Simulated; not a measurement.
# InPd2Cd, PBE: a self-consistent calculation at fixed positions

Program: an electronic-structure code (development build), plane waves with its own PAW datasets. The cell is a known structure type with other elements put in, then strained and with its atoms displaced. It was generated, and needn't be a real material.

## Input

Lengths are in Å, energies in eV and positions fractional. Keys for the starting density, mixing and convergence are left out.

```yaml
crystal:
  lattice:
    - [0.020417, 3.37445, 3.280233]
    - [3.303813, -0.001508, 3.302158]
    - [3.324926, 3.417488, -0.022621]
  atoms:
    - { symbol: In, position: [0.993287, 0.051194, 0.027432] }
    - { symbol: Pd, position: [0.234699, 0.286715, 0.253183] }
    - { symbol: Pd, position: [0.758918, 0.732988, 0.761338] }
    - { symbol: Cd, position: [0.449938, 0.540748, 0.475458] }
kpoints:
  mp_grid: { grid: [5, 5, 5], shift: [0.0, 0.5, 0.0] }
magnetization:
  spin_polarized: false
scf:
  occupations: { method: fermi_dirac }
  lower_state_search: "off"
hamiltonian:
  pseudopotentials: { kind: paw }
  xc: pbe
basis:
  ecutwfc: 420
```

## Result

- Free energy: -27799.4556 eV per cell, -6949.8639 eV per atom (its zero depends on the PAW datasets)
- Energy extrapolated to zero smearing: -27799.4369 eV per cell
- Valence electrons: 69
- k-points at the start of the run: 63
- Spin: not polarised

Electrons near each atom are the smooth valence density's integral over a sphere (radii in Å: In 1.40, Pd 1.40, Cd 1.40). The spheres may overlap, only waves up to 11 Å⁻¹ are summed, and the values aren't ionic charges.

| Atom | Electrons |
|---|---|
| In 1 | 11.50 |
| Pd 2 | 17.24 |
| Pd 3 | 17.26 |
| Cd 4 | 18.83 |

Long-wave Fourier components of the smooth valence density, as its integral over the cell times exp(-iG·r), in electrons:

| h k l | d, Å | Re | Im |
|---|---|---|---|
| 0 0 1 | 3.882 | -5.64 | -3.98 |
| 0 1 0 | 3.850 | -11.0 | 1.33 |
| 1 1 1 | 3.848 | -5.11 | -7.38 |
| 1 0 0 | 3.817 | -3.54 | -4.34 |
| 1 0 1 | 3.396 | -4.18 | 6.15 |
| 0 1 1 | 3.304 | -3.27 | -2.69 |
| 1 1 0 | 3.302 | -2.83 | -0.38 |
| 0 1 -1 | 2.384 | 34.4 | -5.63 |
| 1 1 2 | 2.383 | 33.7 | -1.95 |
| 1 -1 0 | 2.354 | 32.5 | 9.49 |
| 2 1 1 | 2.352 | 33.2 | 1.97 |
| 1 0 -1 | 2.336 | 34.7 | 4.18 |
| 1 2 1 | 2.336 | 32.6 | -7.15 |
| 1 0 2 | 2.052 | -5.01 | -6.90 |

This state isn't known to be the ground state.
